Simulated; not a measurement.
# LuS2Rb, PBE: a self-consistent calculation at fixed positions

Program: an electronic-structure code (development build), plane waves with its own PAW datasets. The cell is a known structure type with other elements put in, at an estimated volume. It was generated, and needn't be a real material.

## Input

Lengths are in Å, energies in eV and positions fractional. Keys for the starting density, mixing and convergence are left out.

```yaml
crystal:
  lattice:
    - [4.157287, 0.0, 0.0]
    - [-2.078643, 3.600321, 0.0]
    - [-2.078643, 1.200107, 7.396535]
  atoms:
    - { symbol: Lu, position: [0.5, 0.5, 0.5] }
    - { symbol: S, position: [0.2337, 0.7663, 0.7011] }
    - { symbol: S, position: [0.7663, 0.2337, 0.2989] }
    - { symbol: Rb, position: [0.0, 0.0, 0.0] }
kpoints:
  mp_grid: { grid: [5, 5, 3], shift: [0.5, 0.5, 0.0] }
magnetization:
  spin_polarized: false
scf:
  occupations: { method: gaussian, width: 0.0309 }
  lower_state_search: "off"
hamiltonian:
  pseudopotentials: { kind: paw }
  xc: pbe
basis:
  ecutwfc: 420
```

## Result

- Free energy: -19811.0005 eV per cell, -4952.7501 eV per atom (its zero depends on the PAW datasets)
- Energy extrapolated to zero smearing: -19811.0005 eV per cell
- Valence electrons: 46
- k-points at the start of the run: 24
- Spin: not polarised

Electrons near each atom are the smooth valence density's integral over a sphere (radii in Å: Lu 1.40, S 1.32, Rb 1.40). The spheres may overlap, only waves up to 11 Å⁻¹ are summed, and the values aren't ionic charges.

| Atom | Electrons |
|---|---|
| Lu 1 | 22.68 |
| S 2 | 5.35 |
| S 3 | 5.35 |
| Rb 4 | 7.49 |

Long-wave Fourier components of the smooth valence density, as its integral over the cell times exp(-iG·r), in electrons:

| h k l | d, Å | Re | Im |
|---|---|---|---|
| 0 0 1 | 7.396 | -18.6 | 0.00 |
| 0 0 2 | 3.698 | 18.3 | 0.00 |
| 1 -1 -1 | 3.554 | -12.9 | 0.00 |
| 0 1 0 | 3.554 | -12.9 | 0.00 |
| 1 0 0 | 3.554 | -12.9 | 0.00 |
| 1 0 -1 | 3.425 | 16.7 | 0.00 |
| 0 1 1 | 3.425 | 16.7 | 0.00 |
| 1 -1 0 | 3.425 | 16.7 | 0.00 |
| 0 1 -1 | 3.020 | 26.4 | 0.00 |
| 1 0 1 | 3.020 | 26.4 | 0.00 |
| 1 -1 -2 | 3.020 | 26.4 | 0.00 |
| 1 -1 1 | 2.796 | -10.4 | 0.00 |
| 0 1 2 | 2.796 | -10.4 | 0.00 |
| 1 0 -2 | 2.796 | -10.4 | 0.00 |

This state isn't known to be the ground state.
